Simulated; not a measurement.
# O4In2Ag2, r2SCAN: a self-consistent calculation at fixed positions

Program: an electronic-structure code (development build), plane waves with its own PAW datasets. The cell is a slab in vacuum. It was generated, and needn't be a real material.

## Input

Lengths are in Å, energies in eV and positions fractional. Keys for the starting density, mixing and convergence are left out.

```yaml
crystal:
  lattice:
    - [3.337441, 0.0, 0.0]
    - [-0.008727, -12.620712, 0.0]
    - [0.0, 0.0, 18.96691348]
  atoms:
    - { symbol: O, position: [0.422519, 0.086499, 0.44814883] }
    - { symbol: O, position: [0.909512, 0.580863, 0.50145961] }
    - { symbol: O, position: [0.408018, 0.414996, 0.44901851] }
    - { symbol: O, position: [0.912951, 0.914516, 0.49915536] }
    - { symbol: In, position: [0.433785, 0.000481, 0.5504893] }
    - { symbol: In, position: [0.411474, 0.51325, 0.55185118] }
    - { symbol: Ag, position: [0.414356, 0.248153, 0.44887796] }
    - { symbol: Ag, position: [0.90415, 0.742254, 0.5007294] }
kpoints:
  mp_grid: { grid: [5, 2, 1], shift: [0.0, 0.5, 0.0] }
magnetization:
  spin_polarized: false
scf:
  occupations: { method: gaussian, width: 0.0498 }
  lower_state_search: "off"
hamiltonian:
  pseudopotentials: { kind: paw }
  xc: r2scan
efield:
  axis: 3
  dipole_correction: true
basis:
  ecutwfc: 500
```

## Result

- Free energy: -28694.4522 eV per cell, -3586.8065 eV per atom (its zero depends on the PAW datasets)
- Energy extrapolated to zero smearing: -28694.4405 eV per cell
- Valence electrons: 88
- k-points at the start of the run: 5
- Spin: not polarised

Electrons near each atom are the smooth valence density's integral over a sphere (radii in Å: O 0.95, In 1.40, Ag 1.40). The spheres may overlap, only waves up to 11 Å⁻¹ are summed, and the values aren't ionic charges.

| Atom | Electrons |
|---|---|
| O 1 | 5.42 |
| O 2 | 5.62 |
| O 3 | 5.38 |
| O 4 | 5.52 |
| In 5 | 11.32 |
| In 6 | 11.41 |
| Ag 7 | 17.95 |
| Ag 8 | 18.01 |

Long-wave Fourier components of the smooth valence density, as its integral over the cell times exp(-iG·r), in electrons:

| h k l | d, Å | Re | Im |
|---|---|---|---|
| 0 0 1 | 18.967 | -84.1 | -1.73 |
| 0 1 0 | 12.621 | -0.74 | 0.83 |
| 0 1 1 | 10.507 | -7.36 | -2.26 |
| 0 1 -1 | 10.507 | 8.80 | -1.76 |
| 0 0 2 | 9.483 | 73.0 | 3.43 |
| 0 1 2 | 7.582 | 14.2 | 5.72 |
| 0 1 -2 | 7.582 | -15.5 | 4.84 |
| 0 0 3 | 6.322 | -57.3 | -4.94 |
| 0 2 0 | 6.310 | -0.68 | -3.79 |
| 0 2 1 | 5.988 | 1.82 | 13.8 |
| 0 2 -1 | 5.988 | 0.80 | -6.61 |
| 0 1 3 | 5.653 | -18.8 | -10.5 |
| 0 1 -3 | 5.653 | 20.0 | -9.41 |
| 0 2 2 | 5.254 | -3.93 | -21.8 |

This state isn't known to be the ground state.
